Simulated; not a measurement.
# Mg4Zn8, r2SCAN: a self-consistent calculation at fixed positions

Program: an electronic-structure code (development build), plane waves with its own PAW datasets. The cell is a slab in vacuum. It was generated, and needn't be a real material.

## Input

Lengths are in Å, energies in eV and positions fractional. Keys for the starting density, mixing and convergence are left out.

```yaml
crystal:
  lattice:
    - [5.282266, 0.0, 0.0]
    - [2.545972, -4.480895, 0.0]
    - [0.0, 0.0, 24.21091216]
  atoms:
    - { symbol: Mg, position: [0.30743, 0.374853, 0.39576076] }
    - { symbol: Mg, position: [0.676361, 0.611011, 0.58074635] }
    - { symbol: Mg, position: [0.308892, 0.319696, 0.53957892] }
    - { symbol: Mg, position: [0.681484, 0.677163, 0.35108136] }
    - { symbol: Zn, position: [0.998839, 0.990166, 0.37860393] }
    - { symbol: Zn, position: [0.978078, 0.98651, 0.54724731] }
    - { symbol: Zn, position: [0.806967, 0.375031, 0.46069996] }
    - { symbol: Zn, position: [0.152772, 0.165682, 0.64622329] }
    - { symbol: Zn, position: [0.298123, 0.818605, 0.45572291] }
    - { symbol: Zn, position: [0.057997, 0.659053, 0.64891864] }
    - { symbol: Zn, position: [0.847827, 0.807754, 0.46273948] }
    - { symbol: Zn, position: [0.677497, 0.148112, 0.64762034] }
kpoints:
  mp_grid: { grid: [4, 4, 1], shift: [0.0, 0.5, 0.0] }
magnetization:
  spin_polarized: false
scf:
  occupations: { method: fermi_dirac }
  lower_state_search: "off"
hamiltonian:
  pseudopotentials: { kind: paw }
  xc: r2scan
efield:
  axis: 3
  dipole_correction: true
basis:
  ecutwfc: 500
```

## Result

- Free energy: -34308.4237 eV per cell, -2859.0353 eV per atom (its zero depends on the PAW datasets)
- Energy extrapolated to zero smearing: -34308.3366 eV per cell
- Valence electrons: 136
- k-points at the start of the run: 8
- Spin: not polarised

Electrons near each atom are the smooth valence density's integral over a sphere (radii in Å: Mg 1.40, Zn 1.40). The spheres may overlap, only waves up to 11 Å⁻¹ are summed, and the values aren't ionic charges.

| Atom | Electrons |
|---|---|
| Mg 1 | 8.85 |
| Mg 2 | 8.84 |
| Mg 3 | 8.82 |
| Mg 4 | 8.74 |
| Zn 5 | 11.30 |
| Zn 6 | 11.26 |
| Zn 7 | 11.37 |
| Zn 8 | 11.20 |
| Zn 9 | 11.44 |
| Zn 10 | 11.23 |
| Zn 11 | 11.45 |
| Zn 12 | 11.20 |

Long-wave Fourier components of the smooth valence density, as its integral over the cell times exp(-iG·r), in electrons:

| h k l | d, Å | Re | Im |
|---|---|---|---|
| 0 0 1 | 24.211 | -108 | 8.15 |
| 0 0 2 | 12.105 | 44.3 | -5.74 |
| 0 0 3 | 8.070 | 12.5 | -7.19 |
| 0 0 4 | 6.053 | -31.0 | 19.9 |
| 0 0 5 | 4.842 | 13.2 | -21.0 |
| 1 0 0 | 4.593 | 24.4 | 6.20 |
| 1 0 1 | 4.512 | -16.1 | 0.22 |
| 1 0 -1 | 4.512 | -22.0 | -10.1 |
| 1 1 0 | 4.508 | 8.05 | 4.09 |
| 0 1 0 | 4.481 | 7.10 | 3.96 |
| 1 1 1 | 4.432 | -16.5 | -5.28 |
| 1 1 -1 | 4.432 | -0.25 | 1.38 |
| 0 1 1 | 4.406 | 6.03 | -1.66 |
| 0 1 -1 | 4.406 | -16.4 | -7.03 |

This state isn't known to be the ground state.
